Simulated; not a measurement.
# Na2CsO3, r2SCAN: a self-consistent calculation at fixed positions

Program: an electronic-structure code (development build), plane waves with its own PAW datasets. The cell is a known structure type with other elements put in, at an estimated volume. It was generated, and needn't be a real material.

## Input

Lengths are in Å, energies in eV and positions fractional. Keys for the starting density, mixing and convergence are left out.

```yaml
crystal:
  lattice:
    - [3.210392, 5.560561, 0.0]
    - [-3.210392, 5.560561, 0.0]
    - [0.0, 0.0, 4.317528]
  atoms:
    - { symbol: Na, position: [0.3333, 0.3334, 0.5] }
    - { symbol: Na, position: [0.6666, 0.6667, 0.5] }
    - { symbol: Cs, position: [0.0, 0.0, 0.0] }
    - { symbol: O, position: [0.5, 0.5, 0.0] }
    - { symbol: O, position: [0.5, 0.0, 0.0] }
    - { symbol: O, position: [0.0, 0.5, 0.0] }
kpoints:
  mp_grid: { grid: [3, 3, 4], shift: [0.0, 0.0, 0.5] }
magnetization:
  spin_polarized: false
scf:
  occupations: { method: fermi_dirac }
  lower_state_search: "off"
hamiltonian:
  pseudopotentials: { kind: paw }
  xc: r2scan
basis:
  ecutwfc: 500
```

## Result

- Free energy: -10362.5036 eV per cell, -1727.0839 eV per atom (its zero depends on the PAW datasets)
- Energy extrapolated to zero smearing: -10362.3579 eV per cell
- Valence electrons: 45
- k-points at the start of the run: 8
- Spin: not polarised

Electrons near each atom are the smooth valence density's integral over a sphere (radii in Å: Na 1.40, Cs 1.40, O 0.95). The spheres may overlap, only waves up to 11 Å⁻¹ are summed, and the values aren't ionic charges.

| Atom | Electrons |
|---|---|
| Na 1 | 8.11 |
| Na 2 | 8.11 |
| Cs 3 | 6.67 |
| O 4 | 5.30 |
| O 5 | 5.30 |
| O 6 | 5.30 |

Long-wave Fourier components of the smooth valence density, as its integral over the cell times exp(-iG·r), in electrons:

| h k l | d, Å | Re | Im |
|---|---|---|---|
| 0 1 0 | 5.561 | -7.44 | 0.00 |
| 1 0 0 | 5.561 | -7.44 | 0.00 |
| 1 1 0 | 5.561 | -7.44 | 0.00 |
| 0 0 1 | 4.317 | 6.44 | 0.00 |
| 0 1 1 | 3.410 | 6.00 | 0.00 |
| 0 1 -1 | 3.410 | 6.00 | 0.00 |
| 1 0 1 | 3.410 | 6.00 | 0.00 |
| 1 0 -1 | 3.410 | 6.00 | 0.00 |
| 1 1 1 | 3.410 | 5.99 | 0.00 |
| 1 1 -1 | 3.410 | 5.99 | 0.00 |
| 1 -1 0 | 3.210 | 12.4 | 0.01 |
| 1 2 0 | 3.210 | 12.4 | 0.00 |
| 2 1 0 | 3.210 | 12.4 | 0.00 |
| 0 2 0 | 2.780 | 8.73 | 0.00 |

This state isn't known to be the ground state.
